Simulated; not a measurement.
# Ir2Ti2O6, HSE06: a self-consistent calculation at fixed positions

Program: an electronic-structure code (development build), plane waves with its own PAW datasets. The cell is a known structure type with other elements put in, at an estimated volume. It was generated, and needn't be a real material.

## Input

Lengths are in Å, energies in eV and positions fractional. Keys for the starting density, mixing and convergence are left out.

```yaml
crystal:
  lattice:
    - [2.375008, -1.654981, -4.238049]
    - [0.0, 2.894749, -4.238049]
    - [3.170391, 1.654981, 4.238049]
  atoms:
    - { symbol: Ir, position: [0.353, 0.353, 0.059] }
    - { symbol: Ir, position: [0.647, 0.647, 0.941] }
    - { symbol: Ti, position: [0.142, 0.142, 0.426] }
    - { symbol: Ti, position: [0.858, 0.858, 0.574] }
    - { symbol: O, position: [0.555, 0.945, 0.75] }
    - { symbol: O, position: [0.25, 0.555, 0.75] }
    - { symbol: O, position: [0.945, 0.25, 0.75] }
    - { symbol: O, position: [0.445, 0.055, 0.25] }
    - { symbol: O, position: [0.75, 0.445, 0.25] }
    - { symbol: O, position: [0.055, 0.75, 0.25] }
kpoints:
  mp_grid: { grid: [3, 3, 2], shift: [0, 0, 0] }
magnetization:
  spin_polarized: false
scf:
  occupations: { method: fermi_dirac }
hamiltonian:
  pseudopotentials: { kind: paw }
  xc: hse06
basis:
  ecutwfc: 420
```

## Result

The hybrid ran on the mesh above. Its free energy and density were then corrected to a 4×4×4 mesh, by adding the change that a PBE run showed between the two meshes.

- Free energy: -32275.6848 eV per cell, -3227.5685 eV per atom (its zero depends on the PAW datasets)
- Valence electrons: 94
- k-points at the start of the run: 10
- Spin: not polarised

Electrons near each atom are the smooth valence density's integral over a sphere (radii in Å: Ir 1.40, Ti 1.40, O 0.95). The spheres may overlap, only waves up to 11 Å⁻¹ are summed, and the values aren't ionic charges.

| Atom | Electrons |
|---|---|
| Ir 1 | 16.36 |
| Ir 2 | 16.36 |
| Ti 3 | 11.42 |
| Ti 4 | 11.42 |
| O 5 | 5.80 |
| O 6 | 5.80 |
| O 7 | 5.80 |
| O 8 | 5.80 |
| O 9 | 5.80 |
| O 10 | 5.80 |

Long-wave Fourier components of the smooth valence density, as its integral over the cell times exp(-iG·r), in electrons:

| h k l | d, Å | Re | Im |
|---|---|---|---|
| 0 0 1 | 4.687 | 8.08 | 0.00 |
| 0 1 0 | 4.238 | -4.15 | 0.00 |
| 1 0 0 | 4.238 | -4.15 | 0.00 |
| 1 1 -1 | 4.238 | -4.15 | 0.00 |
| 0 1 -1 | 3.757 | -13.2 | 0.00 |
| 1 1 0 | 3.757 | -13.2 | 0.00 |
| 1 0 -1 | 3.757 | -13.2 | 0.00 |
| 1 0 1 | 2.757 | -24.9 | 0.00 |
| 1 1 -2 | 2.757 | -25.0 | 0.00 |
| 0 1 1 | 2.757 | -25.0 | 0.00 |
| 1 2 -1 | 2.566 | 17.8 | 0.00 |
| 1 -1 0 | 2.566 | 17.8 | 0.00 |
| 2 1 -1 | 2.566 | 17.8 | 0.00 |
| 0 1 -2 | 2.377 | -1.52 | 0.00 |

This state isn't known to be the ground state.
